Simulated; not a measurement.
# Cr2As2, PBE: a self-consistent calculation at fixed positions

Program: an electronic-structure code (development build), plane waves with its own PAW datasets. The cell is a known structure type with other elements put in, at an estimated volume. It was generated, and needn't be a real material.

## Input

Lengths are in Å, energies in eV and positions fractional. Keys for the starting density, mixing and convergence are left out.

```yaml
crystal:
  lattice:
    - [2.5730873, 2.5730873, 0.0]
    - [-2.5730873, 2.5730873, 0.0]
    - [0.0, 0.0, 5.1461746]
  atoms:
    - { symbol: Cr, position: [0.0, 0.0, 0.0], spin: 3.0 }
    - { symbol: Cr, position: [0.5, 0.5, 0.5], spin: 3.0 }
    - { symbol: As, position: [0.0, 0.0, 0.5] }
    - { symbol: As, position: [0.5, 0.5, 0.0] }
kpoints:
  mp_grid: { grid: [5, 5, 4], shift: [0.0, 0.0, 0.5] }
magnetization:
  spin_polarized: true
scf:
  occupations: { method: gaussian, width: 0.0823 }
hamiltonian:
  pseudopotentials: { kind: paw }
  xc: pbe
basis:
  ecutwfc: 420
```

## Result

- Free energy: -16467.7980 eV per cell, -4116.9495 eV per atom (its zero depends on the PAW datasets)
- Energy extrapolated to zero smearing: -16467.7934 eV per cell
- Valence electrons: 58
- k-points at the start of the run: 12
- Spin: collinear
- Total spin moment of the cell: about 5.9 μB

Electrons near each atom are the smooth valence density's integral over a sphere (radii in Å: Cr 1.40, As 1.40). The spheres may overlap, only waves up to 11 Å⁻¹ are summed, and the values aren't ionic charges. The spin moments are the program's own, from other spheres that don't overlap.

| Atom | Electrons | Spin moment, μB |
|---|---|---|
| Cr 1 | 13.27 | 2.87 |
| Cr 2 | 13.27 | 2.87 |
| As 3 | 14.26 | -0.15 |
| As 4 | 14.26 | -0.15 |

Long-wave Fourier components of the smooth valence density, as the integral over the cell of the density times exp(-iG·r), in electrons:

| h k l | d, Å | Re | Im |
|---|---|---|---|
| 0 1 1 | 2.971 | -1.38 | 0.00 |
| 0 1 -1 | 2.971 | -1.38 | 0.00 |
| 1 0 1 | 2.971 | -1.38 | 0.00 |
| 1 0 -1 | 2.971 | -1.38 | 0.00 |
| 0 0 2 | 2.573 | 34.7 | 0.00 |
| 1 1 0 | 2.573 | 34.7 | 0.00 |
| 1 -1 0 | 2.573 | 34.7 | 0.00 |
| 0 2 0 | 1.819 | 24.8 | 0.00 |
| 1 1 2 | 1.819 | 24.8 | 0.00 |
| 1 1 -2 | 1.819 | 24.8 | 0.00 |
| 1 -1 2 | 1.819 | 24.8 | 0.00 |
| 1 -1 -2 | 1.819 | 24.8 | 0.00 |
| 2 0 0 | 1.819 | 24.8 | 0.00 |
| 0 1 3 | 1.552 | -1.00 | 0.00 |

This state isn't known to be the ground state.
